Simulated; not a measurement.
# ZnInAu2, r2SCAN: a self-consistent calculation at fixed positions

Program: an electronic-structure code (development build), plane waves with its own PAW datasets. The cell is a known structure type with other elements put in, then strained and with its atoms displaced. It was generated, and needn't be a real material.

## Input

Lengths are in Å, energies in eV and positions fractional. Keys for the starting density, mixing and convergence are left out.

```yaml
crystal:
  lattice:
    - [0.143738, 3.376346, 3.295947]
    - [3.322355, 0.111001, 3.328684]
    - [3.357435, 3.444162, 0.075922]
  atoms:
    - { symbol: Zn, position: [0.465329, 0.494781, 0.534107] }
    - { symbol: In, position: [0.997847, 0.983386, 0.053002] }
    - { symbol: Au, position: [0.246076, 0.251922, 0.244773] }
    - { symbol: Au, position: [0.719904, 0.75556, 0.738208] }
kpoints:
  mp_grid: { grid: [5, 5, 5], shift: [0.0, 0.0, 0.0] }
magnetization:
  spin_polarized: false
scf:
  occupations: { method: tetrahedron }
  lower_state_search: "off"
hamiltonian:
  pseudopotentials: { kind: paw }
  xc: r2scan
basis:
  ecutwfc: 500
```

## Result

- Free energy: -35264.7312 eV per cell, -8816.1828 eV per atom (its zero depends on the PAW datasets)
- Valence electrons: 63
- k-points at the start of the run: 63
- Spin: not polarised

Electrons near each atom are the smooth valence density's integral over a sphere (radii in Å: Zn 1.40, In 1.40, Au 1.40). The spheres may overlap, only waves up to 11 Å⁻¹ are summed, and the values aren't ionic charges.

| Atom | Electrons |
|---|---|
| Zn 1 | 11.11 |
| In 2 | 11.59 |
| Au 3 | 17.90 |
| Au 4 | 17.93 |

Long-wave Fourier components of the smooth valence density, as its integral over the cell times exp(-iG·r), in electrons:

| h k l | d, Å | Re | Im |
|---|---|---|---|
| 1 1 1 | 3.936 | 2.01 | -1.95 |
| 0 0 1 | 3.815 | -1.26 | -0.97 |
| 0 1 0 | 3.765 | -0.15 | 0.62 |
| 1 0 0 | 3.713 | -2.48 | -2.14 |
| 1 0 1 | 3.351 | -8.45 | -6.68 |
| 1 1 0 | 3.273 | -8.49 | 1.07 |
| 0 1 1 | 3.263 | -8.63 | -4.21 |
| 1 1 2 | 2.403 | 30.4 | -0.92 |
| 2 1 1 | 2.355 | 29.9 | 4.93 |
| 1 2 1 | 2.349 | 30.8 | 1.88 |
| 0 1 -1 | 2.328 | 29.8 | 2.82 |
| 1 -1 0 | 2.277 | 29.5 | 3.02 |
| 1 0 -1 | 2.274 | 28.8 | 5.77 |
| 2 1 2 | 2.055 | -5.01 | -3.64 |

This state isn't known to be the ground state.
